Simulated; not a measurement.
# Ca2CrF3, r2SCAN: a self-consistent calculation at fixed positions

Program: an electronic-structure code (development build), plane waves with its own PAW datasets. The cell is a known structure type with other elements put in, at an estimated volume. It was generated, and needn't be a real material.

## Input

Lengths are in Å, energies in eV and positions fractional. Keys for the starting density, mixing and convergence are left out.

```yaml
crystal:
  lattice:
    - [0.0, 0.0, 3.3191077]
    - [0.0, -3.84869771, 0.0]
    - [6.23236532, 1.92434935, -1.65955385]
  atoms:
    - { symbol: Ca, position: [0.65, 0.15, 0.3] }
    - { symbol: Ca, position: [0.35, 0.85, 0.7] }
    - { symbol: Cr, position: [0.0, 0.5, 0.0] }
    - { symbol: F, position: [0.84, 0.34, 0.68] }
    - { symbol: F, position: [0.16, 0.66, 0.32] }
    - { symbol: F, position: [0.0, 0.0, 0.0] }
kpoints:
  mp_grid: { grid: [6, 5, 3], shift: [0.0, 0.0, 0.0] }
magnetization:
  spin_polarized: false
scf:
  occupations: { method: fermi_dirac }
  lower_state_search: "off"
hamiltonian:
  pseudopotentials: { kind: paw }
  xc: r2scan
basis:
  ecutwfc: 500
```

## Result

- Free energy: -9457.6704 eV per cell, -1576.2784 eV per atom (its zero depends on the PAW datasets)
- Energy extrapolated to zero smearing: -9457.5746 eV per cell
- Valence electrons: 55
- k-points at the start of the run: 46
- Spin: not polarised

Electrons near each atom are the smooth valence density's integral over a sphere (radii in Å: Ca 1.40, Cr 1.40, F 0.96). The spheres may overlap, only waves up to 11 Å⁻¹ are summed, and the values aren't ionic charges.

| Atom | Electrons |
|---|---|
| Ca 1 | 8.59 |
| Ca 2 | 8.59 |
| Cr 3 | 13.98 |
| F 4 | 6.77 |
| F 5 | 6.77 |
| F 6 | 6.84 |

Long-wave Fourier components of the smooth valence density, as its integral over the cell times exp(-iG·r), in electrons:

| h k l | d, Å | Re | Im |
|---|---|---|---|
| 0 0 1 | 6.232 | 8.54 | 0.00 |
| 0 1 0 | 3.677 | -3.57 | 0.00 |
| 0 1 -1 | 3.677 | -3.57 | 0.00 |
| 1 0 0 | 3.207 | 14.2 | 0.00 |
| 1 0 -1 | 3.207 | 14.2 | 0.00 |
| 0 0 2 | 3.116 | -1.11 | 0.00 |
| 0 1 1 | 2.824 | -3.67 | 0.00 |
| 0 1 -2 | 2.824 | -3.67 | 0.00 |
| 1 0 1 | 2.593 | 12.8 | 0.00 |
| 1 0 -2 | 2.593 | 12.8 | 0.00 |
| 1 1 -1 | 2.514 | -22.7 | 0.00 |
| 1 -1 0 | 2.514 | -22.7 | 0.00 |
| 1 1 0 | 2.331 | 3.65 | 0.00 |
| 1 1 -2 | 2.331 | 3.65 | 0.00 |

This state isn't known to be the ground state.
